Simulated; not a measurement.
# B2, HSE06: a self-consistent calculation at fixed positions

Program: an electronic-structure code (development build), plane waves with its own PAW datasets. The cell is a known structure type with other elements put in, at an estimated volume. It was generated, and needn't be a real material.

## Input

Lengths are in Å, energies in eV and positions fractional. Keys for the starting density, mixing and convergence are left out.

```yaml
crystal:
  lattice:
    - [1.110119, 1.922782, 0.0]
    - [-1.110119, 1.922782, 0.0]
    - [0.0, 0.0, 3.485427]
  atoms:
    - { symbol: B, position: [0.33333, 0.33334, 0.25] }
    - { symbol: B, position: [0.66666, 0.66667, 0.75] }
kpoints:
  mp_grid: { grid: [6, 6, 4], shift: [0, 0, 0] }
magnetization:
  spin_polarized: false
scf:
  occupations: { method: fermi_dirac }
hamiltonian:
  pseudopotentials: { kind: paw }
  xc: hse06
basis:
  ecutwfc: 420
```

## Result

The hybrid ran on the mesh above. Its free energy and density were then corrected to a 9×9×5 mesh, by adding the change that a PBE run showed between the two meshes.

- Free energy: -308.2192 eV per cell, -154.1096 eV per atom (its zero depends on the PAW datasets)
- Valence electrons: 6
- k-points at the start of the run: 21
- Spin: not polarised

Electrons near each atom are the smooth valence density's integral over a sphere (radii in Å: B 1.15). The spheres may overlap, only waves up to 11 Å⁻¹ are summed, and the values aren't ionic charges.

| Atom | Electrons |
|---|---|
| B 1 | 2.70 |
| B 2 | 2.70 |

Long-wave Fourier components of the smooth valence density, as its integral over the cell times exp(-iG·r), in electrons:

| h k l | d, Å | Re | Im |
|---|---|---|---|
| 1 0 0 | 1.923 | -0.34 | 0.00 |
| 0 1 0 | 1.923 | -0.34 | 0.00 |
| 1 1 0 | 1.923 | -0.34 | 0.00 |
| 0 0 2 | 1.743 | -0.29 | 0.00 |
| 1 0 1 | 1.684 | -0.21 | 0.00 |
| 1 0 -1 | 1.684 | 0.21 | 0.00 |
| 0 1 1 | 1.684 | -0.21 | 0.00 |
| 0 1 -1 | 1.684 | 0.21 | 0.00 |
| 1 1 1 | 1.684 | 0.21 | 0.00 |
| 1 1 -1 | 1.684 | -0.21 | 0.00 |
| 1 0 2 | 1.291 | -0.04 | 0.00 |
| 1 0 -2 | 1.291 | -0.04 | 0.00 |
| 0 1 2 | 1.291 | -0.04 | 0.00 |
| 0 1 -2 | 1.291 | -0.04 | 0.00 |

This state isn't known to be the ground state.
